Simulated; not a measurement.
# Se4Sb2Hg2, HSE06: a self-consistent calculation at fixed positions

Program: an electronic-structure code (development build), plane waves with its own PAW datasets. The cell is a known structure type with other elements put in, at an estimated volume. It was generated, and needn't be a real material.

## Input

Lengths are in Å, energies in eV and positions fractional. Keys for the starting density, mixing and convergence are left out.

```yaml
crystal:
  lattice:
    - [4.085628, 0.0, 0.0]
    - [0.0, 4.398403, 0.0]
    - [0.0, 0.0, 11.729075]
  atoms:
    - { symbol: Se, position: [0.0, 0.5, 0.272] }
    - { symbol: Se, position: [0.5, 0.5, 0.772] }
    - { symbol: Se, position: [0.0, 0.5, 0.728] }
    - { symbol: Se, position: [0.5, 0.5, 0.228] }
    - { symbol: Sb, position: [0.0, 0.0, 0.0] }
    - { symbol: Sb, position: [0.5, 0.0, 0.5] }
    - { symbol: Hg, position: [0.5, 0.5, 0.0] }
    - { symbol: Hg, position: [0.0, 0.5, 0.5] }
kpoints:
  mp_grid: { grid: [3, 3, 1], shift: [0, 0, 0] }
magnetization:
  spin_polarized: false
scf:
  occupations: { method: fermi_dirac }
hamiltonian:
  pseudopotentials: { kind: paw }
  xc: hse06
basis:
  ecutwfc: 420
```

## Result

The hybrid ran on the mesh above. Its free energy and density were then corrected to a 5×4×2 mesh, by adding the change that a PBE run showed between the two meshes.

- Free energy: -62484.7179 eV per cell, -7810.5897 eV per atom (its zero depends on the PAW datasets)
- Valence electrons: 134
- k-points at the start of the run: 4
- Spin: not polarised

Electrons near each atom are the smooth valence density's integral over a sphere (radii in Å: Se 1.40, Sb 1.40, Hg 1.40). The spheres may overlap, only waves up to 11 Å⁻¹ are summed, and the values aren't ionic charges.

| Atom | Electrons |
|---|---|
| Se 1 | 15.62 |
| Se 2 | 15.62 |
| Se 3 | 15.62 |
| Se 4 | 15.62 |
| Sb 5 | 12.89 |
| Sb 6 | 12.89 |
| Hg 7 | 18.62 |
| Hg 8 | 18.62 |

Long-wave Fourier components of the smooth valence density, as its integral over the cell times exp(-iG·r), in electrons:

| h k l | d, Å | Re | Im |
|---|---|---|---|
| 0 0 2 | 5.864 | 5.50 | 0.00 |
| 0 1 0 | 4.398 | -61.1 | 0.00 |
| 1 0 1 | 3.858 | -15.4 | 0.00 |
| 1 0 -1 | 3.858 | -15.4 | 0.00 |
| 0 1 2 | 3.519 | 37.4 | 0.00 |
| 0 1 -2 | 3.519 | 37.4 | 0.00 |
| 0 0 4 | 2.932 | 78.2 | 0.00 |
| 1 1 1 | 2.901 | 47.1 | 0.00 |
| 1 1 -1 | 2.901 | 47.1 | 0.00 |
| 1 -1 1 | 2.901 | 47.1 | 0.00 |
| 1 -1 -1 | 2.901 | 47.1 | 0.00 |
| 1 0 3 | 2.825 | 9.89 | 0.00 |
| 1 0 -3 | 2.825 | 9.89 | 0.00 |
| 0 1 4 | 2.440 | -37.4 | 0.00 |

This state isn't known to be the ground state.
